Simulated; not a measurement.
# GaHGeCa, PBE: a self-consistent calculation at fixed positions

Program: an electronic-structure code (development build), plane waves with its own PAW datasets. The cell matches entry 4124018 of the Crystallography Open Database, at 1.010 times its volume per atom.

## Input

Lengths are in Å, energies in eV and positions fractional. Keys for the starting density, mixing and convergence are left out.

```yaml
crystal:
  lattice:
    - [2.082651, 3.607253, 0.0]
    - [-2.082651, 3.607253, 0.0]
    - [0.0, 0.0, 4.816154]
  atoms:
    - { symbol: Ga, position: [0.6667, 0.6666, 0.5652] }
    - { symbol: H, position: [0.6667, 0.6666, 0.9293] }
    - { symbol: Ge, position: [0.3333, 0.3334, 0.4243] }
    - { symbol: Ca, position: [0.0, 0.0, 0.0] }
kpoints:
  mp_grid: { grid: [5, 5, 4], shift: [0.0, 0.0, 0.0] }
magnetization:
  spin_polarized: false
scf:
  occupations: { method: fermi_dirac }
  lower_state_search: "off"
hamiltonian:
  pseudopotentials: { kind: paw }
  xc: pbe
basis:
  ecutwfc: 420
```

## Result

- Free energy: -9912.4161 eV per cell, -2478.1040 eV per atom (its zero depends on the PAW datasets)
- Energy extrapolated to zero smearing: -9912.4137 eV per cell
- Valence electrons: 38
- k-points at the start of the run: 33
- Spin: not polarised

Electrons near each atom are the smooth valence density's integral over a sphere (radii in Å: Ga 1.40, H 0.66, Ge 1.40, Ca 1.40). The spheres may overlap, only waves up to 11 Å⁻¹ are summed, and the values aren't ionic charges.

| Atom | Electrons |
|---|---|
| Ga 1 | 12.27 |
| H 2 | 0.67 |
| Ge 3 | 13.09 |
| Ca 4 | 8.43 |

Long-wave Fourier components of the smooth valence density, as its integral over the cell times exp(-iG·r), in electrons:

| h k l | d, Å | Re | Im |
|---|---|---|---|
| 0 0 1 | 4.816 | -12.4 | -0.70 |
| 0 1 0 | 3.607 | -4.38 | 0.00 |
| 1 0 0 | 3.607 | -4.36 | 0.00 |
| 1 1 0 | 3.607 | -4.36 | 0.00 |
| 0 1 1 | 2.887 | 6.28 | 1.03 |
| 0 1 -1 | 2.887 | 20.5 | 0.50 |
| 1 0 1 | 2.887 | 6.26 | 1.03 |
| 1 0 -1 | 2.887 | 20.5 | 0.50 |
| 1 1 1 | 2.887 | 20.5 | -0.50 |
| 1 1 -1 | 2.887 | 6.26 | -1.03 |
| 0 0 2 | 2.408 | 15.2 | 1.45 |
| 1 2 0 | 2.083 | 18.9 | 0.00 |
| 1 -1 0 | 2.083 | 18.9 | 0.00 |
| 2 1 0 | 2.083 | 18.9 | 0.00 |

This state isn't known to be the ground state.
